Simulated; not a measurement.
# In2Ag4Er2, PBE: a self-consistent calculation at fixed positions

Program: an electronic-structure code (development build), plane waves with its own PAW datasets. The cell is a known structure type with other elements put in, at an estimated volume. It was generated, and needn't be a real material.

## Input

Lengths are in Å, energies in eV and positions fractional. Keys for the starting density, mixing and convergence are left out.

```yaml
crystal:
  lattice:
    - [0.0, 3.49575523, 3.49575523]
    - [3.49575523, 0.0, 3.49575523]
    - [6.99151046, 6.99151046, 0.0]
  atoms:
    - { symbol: In, position: [0.0, 0.0, 0.0] }
    - { symbol: In, position: [0.0, 0.0, 0.5] }
    - { symbol: Ag, position: [0.25, 0.25, 0.125] }
    - { symbol: Ag, position: [0.25, 0.25, 0.625] }
    - { symbol: Ag, position: [0.75, 0.75, 0.375] }
    - { symbol: Ag, position: [0.75, 0.75, 0.875] }
    - { symbol: Er, position: [0.5, 0.5, 0.25] }
    - { symbol: Er, position: [0.5, 0.5, 0.75] }
kpoints:
  mp_grid: { grid: [5, 5, 3], shift: [0.0, 0.0, 0.5] }
magnetization:
  spin_polarized: true
scf:
  occupations: { method: fermi_dirac }
hamiltonian:
  pseudopotentials: { kind: paw }
  xc: pbe
basis:
  ecutwfc: 420
```

## Result

- Free energy: -65735.2007 eV per cell, -8216.9001 eV per atom (its zero depends on the PAW datasets)
- Energy extrapolated to zero smearing: -65735.0175 eV per cell
- Valence electrons: 146
- k-points at the start of the run: 38 (the crystal's symmetry wasn't imposed)
- Spin: collinear
- Total spin moment of the cell: about 5.1 μB

Electrons near each atom are the smooth valence density's integral over a sphere (radii in Å: In 1.40, Ag 1.40, Er 1.40). The spheres may overlap, only waves up to 11 Å⁻¹ are summed, and the values aren't ionic charges. The spin moments are the program's own, from other spheres that don't overlap.

| Atom | Electrons | Spin moment, μB |
|---|---|---|
| In 1 | 11.46 | 0.00 |
| In 2 | 11.46 | 0.00 |
| Ag 3 | 18.10 | 0.00 |
| Ag 4 | 18.10 | 0.00 |
| Ag 5 | 18.10 | 0.00 |
| Ag 6 | 18.10 | 0.00 |
| Er 7 | 19.93 | 2.54 |
| Er 8 | 19.93 | 2.54 |

Long-wave Fourier components of the smooth valence density, as its integral over the cell times exp(-iG·r), in electrons:

| h k l | d, Å | Re | Im |
|---|---|---|---|
| 1 0 0 | 4.037 | -15.1 | 0.00 |
| 0 0 2 | 4.037 | -15.1 | 0.00 |
| 0 1 0 | 4.037 | -15.1 | 0.00 |
| 1 1 2 | 4.037 | -15.1 | 0.00 |
| 0 1 2 | 3.496 | -7.05 | 0.00 |
| 1 0 2 | 3.496 | -7.05 | 0.00 |
| 1 1 0 | 3.496 | -7.06 | 0.00 |
| 1 -1 0 | 2.472 | 80.2 | 0.00 |
| 0 1 -2 | 2.472 | 80.2 | 0.00 |
| 1 0 -2 | 2.472 | 80.2 | 0.00 |
| 1 1 4 | 2.472 | 80.2 | 0.00 |
| 1 2 2 | 2.472 | 80.2 | 0.00 |
| 2 1 2 | 2.472 | 80.2 | 0.00 |
| 1 -1 2 | 2.108 | -11.5 | 0.00 |

This state isn't known to be the ground state. An open f shell has many self-consistent states, and a run often ends in a higher one.
